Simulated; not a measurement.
# Ba3SnO, PBE with spin-orbit coupling: a self-consistent calculation at fixed positions

Program: an electronic-structure code (development build), plane waves with its own PAW datasets. The cell is strained, with displaced atoms. It was generated, and needn't be a real material.

## Input

Lengths are in Å, energies in eV and positions fractional. Keys for the starting density, mixing and convergence are left out.

```yaml
crystal:
  lattice:
    - [5.316994, -0.002874, -0.026507]
    - [-0.002874, 5.382987, -0.009087]
    - [-0.026507, -0.009087, 5.346867]
  atoms:
    - { symbol: Ba, position: [0.452782, 0.057292, 0.96224] }
    - { symbol: Ba, position: [0.933622, 0.475629, 0.968719] }
    - { symbol: Ba, position: [0.044797, 0.927901, 0.507731] }
    - { symbol: Sn, position: [0.528555, 0.515827, 0.48526] }
    - { symbol: O, position: [0.999623, 0.033427, 0.955996] }
kpoints:
  mp_grid: { grid: [4, 4, 4], shift: [0.0, 0.5, 0.5] }
magnetization:
  noncollinear: true
  spin_orbit: true
scf:
  occupations: { method: fermi_dirac }
hamiltonian:
  pseudopotentials: { kind: paw_fr }
  xc: pbe
basis:
  ecutwfc: 420
```

## Result

- Free energy: -24460.5312 eV per cell, -4892.1062 eV per atom (its zero depends on the PAW datasets)
- Energy extrapolated to zero smearing: -24460.5240 eV per cell
- Valence electrons: 50
- k-points at the start of the run: 32
- Spin: spinor wavefunctions, with every site's spin moment under 0.01 μB

Electrons near each atom are the smooth valence density's integral over a sphere (radii in Å: Ba 1.40, Sn 1.40, O 0.95). The spheres may overlap, only waves up to 11 Å⁻¹ are summed, and the values aren't ionic charges.

| Atom | Electrons |
|---|---|
| Ba 1 | 7.47 |
| Ba 2 | 7.47 |
| Ba 3 | 7.45 |
| Sn 4 | 12.29 |
| O 5 | 5.66 |

Long-wave Fourier components of the smooth valence density, as the integral over the cell of the density times exp(-iG·r), in electrons:

| h k l | d, Å | Re | Im |
|---|---|---|---|
| 0 1 0 | 5.383 | -0.47 | -0.49 |
| 0 0 1 | 5.347 | 0.16 | 3.72 |
| 1 0 0 | 5.317 | 0.27 | 0.98 |
| 0 1 -1 | 3.800 | 9.07 | -9.18 |
| 1 0 -1 | 3.789 | 9.55 | -2.17 |
| 0 1 1 | 3.787 | 10.7 | -3.87 |
| 1 -1 0 | 3.785 | 9.85 | -7.13 |
| 1 1 0 | 3.781 | 10.3 | -5.28 |
| 1 0 1 | 3.751 | 9.87 | 2.43 |
| 1 1 -1 | 3.101 | -14.0 | -0.20 |
| 1 -1 -1 | 3.096 | -13.2 | 1.68 |
| 1 -1 1 | 3.082 | -12.1 | 0.25 |
| 1 1 1 | 3.073 | -13.1 | -1.65 |
| 0 2 0 | 2.692 | 17.5 | -2.04 |

This state isn't known to be the ground state.
